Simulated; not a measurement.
# Ca3Al7Cu2, PBE: a self-consistent calculation at fixed positions

Program: an electronic-structure code (development build), plane waves with its own PAW datasets. The cell is a known structure type with other elements put in, then strained and with its atoms displaced. It was generated, and needn't be a real material.

## Input

Lengths are in Å, energies in eV and positions fractional. Keys for the starting density, mixing and convergence are left out.

```yaml
crystal:
  lattice:
    - [2.66604, 4.547955, -0.03196]
    - [-2.833113, 4.644415, -0.044093]
    - [0.074989, -3.133963, 8.484148]
  atoms:
    - { symbol: Ca, position: [0.145431, 0.145925, 0.433096] }
    - { symbol: Ca, position: [0.852344, 0.837543, 0.568347] }
    - { symbol: Al, position: [0.583004, 0.596079, 0.249147] }
    - { symbol: Al, position: [0.073031, 0.585339, 0.259188] }
    - { symbol: Al, position: [0.572422, 0.085744, 0.250822] }
    - { symbol: Al, position: [0.905636, 0.423007, 0.746287] }
    - { symbol: Al, position: [0.425207, 0.413079, 0.742402] }
    - { symbol: Al, position: [0.420219, 0.902629, 0.749025] }
    - { symbol: Al, position: [0.486581, 0.496095, 0.501841] }
    - { symbol: Ca, position: [0.991002, 0.003439, 0.006318] }
    - { symbol: Cu, position: [0.321792, 0.353245, 0.009454] }
    - { symbol: Cu, position: [0.656566, 0.675646, 0.986693] }
kpoints:
  mp_grid: { grid: [4, 4, 2], shift: [0.0, 0.5, 0.5] }
magnetization:
  spin_polarized: false
scf:
  occupations: { method: fermi_dirac, width: 0.0133 }
  lower_state_search: "off"
hamiltonian:
  pseudopotentials: { kind: paw }
  xc: pbe
basis:
  ecutwfc: 420
```

## Result

- Free energy: -22465.8532 eV per cell, -1872.1544 eV per atom (its zero depends on the PAW datasets)
- Energy extrapolated to zero smearing: -22465.8519 eV per cell
- Valence electrons: 89
- k-points at the start of the run: 16
- Spin: not polarised

Electrons near each atom are the smooth valence density's integral over a sphere (radii in Å: Ca 1.40, Al 1.40, Cu 1.40). The spheres may overlap, only waves up to 11 Å⁻¹ are summed, and the values aren't ionic charges.

| Atom | Electrons |
|---|---|
| Ca 1 | 8.68 |
| Ca 2 | 8.70 |
| Al 3 | 2.29 |
| Al 4 | 2.30 |
| Al 5 | 2.24 |
| Al 6 | 2.31 |
| Al 7 | 2.33 |
| Al 8 | 2.26 |
| Al 9 | 2.43 |
| Ca 10 | 8.49 |
| Cu 11 | 18.54 |
| Cu 12 | 18.62 |

Long-wave Fourier components of the smooth valence density, as its integral over the cell times exp(-iG·r), in electrons:

| h k l | d, Å | Re | Im |
|---|---|---|---|
| 0 0 1 | 8.458 | 26.1 | 0.19 |
| 0 1 0 | 4.699 | -6.12 | 2.13 |
| 1 0 0 | 4.564 | -4.44 | -0.59 |
| 1 1 -1 | 4.533 | -4.53 | 1.09 |
| 0 1 -1 | 4.501 | -10.6 | 1.82 |
| 1 0 -1 | 4.368 | -10.2 | 0.16 |
| 1 1 0 | 4.297 | -13.1 | 0.28 |
| 0 0 2 | 4.229 | 42.5 | 0.04 |
| 0 1 1 | 3.802 | -21.2 | 0.42 |
| 1 1 -2 | 3.750 | -22.2 | 1.28 |
| 1 0 1 | 3.739 | -20.8 | -1.29 |
| 0 1 -2 | 3.506 | -8.47 | 1.36 |
| 1 0 -2 | 3.434 | -6.91 | -0.07 |
| 1 1 1 | 3.378 | -7.10 | 0.13 |

This state isn't known to be the ground state.
